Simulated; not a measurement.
# C4Cu2, a composed functional: a self-consistent calculation at fixed positions

Program: an electronic-structure code (development build), plane waves with its own PAW datasets. The cell is a known structure type with other elements put in, at an estimated volume. It was generated, and needn't be a real material.

## Input

Lengths are in Å, energies in eV and positions fractional. Keys for the starting density, mixing and convergence are left out.

```yaml
crystal:
  lattice:
    - [0.0, 3.00945876, 3.00945876]
    - [3.00945876, 0.0, 3.00945876]
    - [3.00945876, 3.00945876, 0.0]
  atoms:
    - { symbol: C, position: [0.625, 0.625, 0.625] }
    - { symbol: C, position: [0.125, 0.625, 0.625] }
    - { symbol: C, position: [0.625, 0.625, 0.125] }
    - { symbol: C, position: [0.625, 0.125, 0.625] }
    - { symbol: Cu, position: [0.0, 0.0, 0.0] }
    - { symbol: Cu, position: [0.25, 0.25, 0.25] }
kpoints:
  mp_grid: { grid: [5, 5, 5], shift: [0.0, 0.0, 0.0] }
magnetization:
  spin_polarized: false
scf:
  occupations: { method: fermi_dirac, width: 0.0379 }
  lower_state_search: "off"
hamiltonian:
  pseudopotentials: { kind: paw }
  xc:
    exchange: { pbe: { weight: 1.0, kappa: 1.14, mu: 0.12 } }
    correlation: lda
basis:
  ecutwfc: 420
```

## Result

- Free energy: -14215.8012 eV per cell, -2369.3002 eV per atom (its zero depends on the PAW datasets)
- Energy extrapolated to zero smearing: -14215.7862 eV per cell
- Valence electrons: 54
- k-points at the start of the run: 10
- Spin: not polarised

Electrons near each atom are the smooth valence density's integral over a sphere (radii in Å: C 1.06, Cu 1.40). The spheres may overlap, only waves up to 11 Å⁻¹ are summed, and the values aren't ionic charges.

| Atom | Electrons |
|---|---|
| C 1 | 3.34 |
| C 2 | 3.34 |
| C 3 | 3.34 |
| C 4 | 3.34 |
| Cu 5 | 18.60 |
| Cu 6 | 18.60 |

Long-wave Fourier components of the smooth valence density, as its integral over the cell times exp(-iG·r), in electrons:

| h k l | d, Å | Re | Im |
|---|---|---|---|
| 0 0 1 | 3.475 | 11.8 | -11.8 |
| 0 1 0 | 3.475 | 11.8 | -11.8 |
| 1 0 0 | 3.475 | 11.8 | -11.8 |
| 1 1 1 | 3.475 | 11.8 | 11.8 |
| 0 1 -1 | 2.128 | 23.8 | 0.00 |
| 1 0 -1 | 2.128 | 23.8 | 0.00 |
| 1 1 2 | 2.128 | 23.8 | 0.00 |
| 1 2 1 | 2.128 | 23.8 | 0.00 |
| 1 -1 0 | 2.128 | 23.8 | 0.00 |
| 2 1 1 | 2.128 | 23.8 | 0.00 |
| 0 1 2 | 1.815 | 11.7 | 11.7 |
| 0 2 1 | 1.815 | 11.7 | 11.7 |
| 1 0 2 | 1.815 | 11.7 | 11.7 |
| 1 2 2 | 1.815 | 11.7 | -11.7 |

This state isn't known to be the ground state.
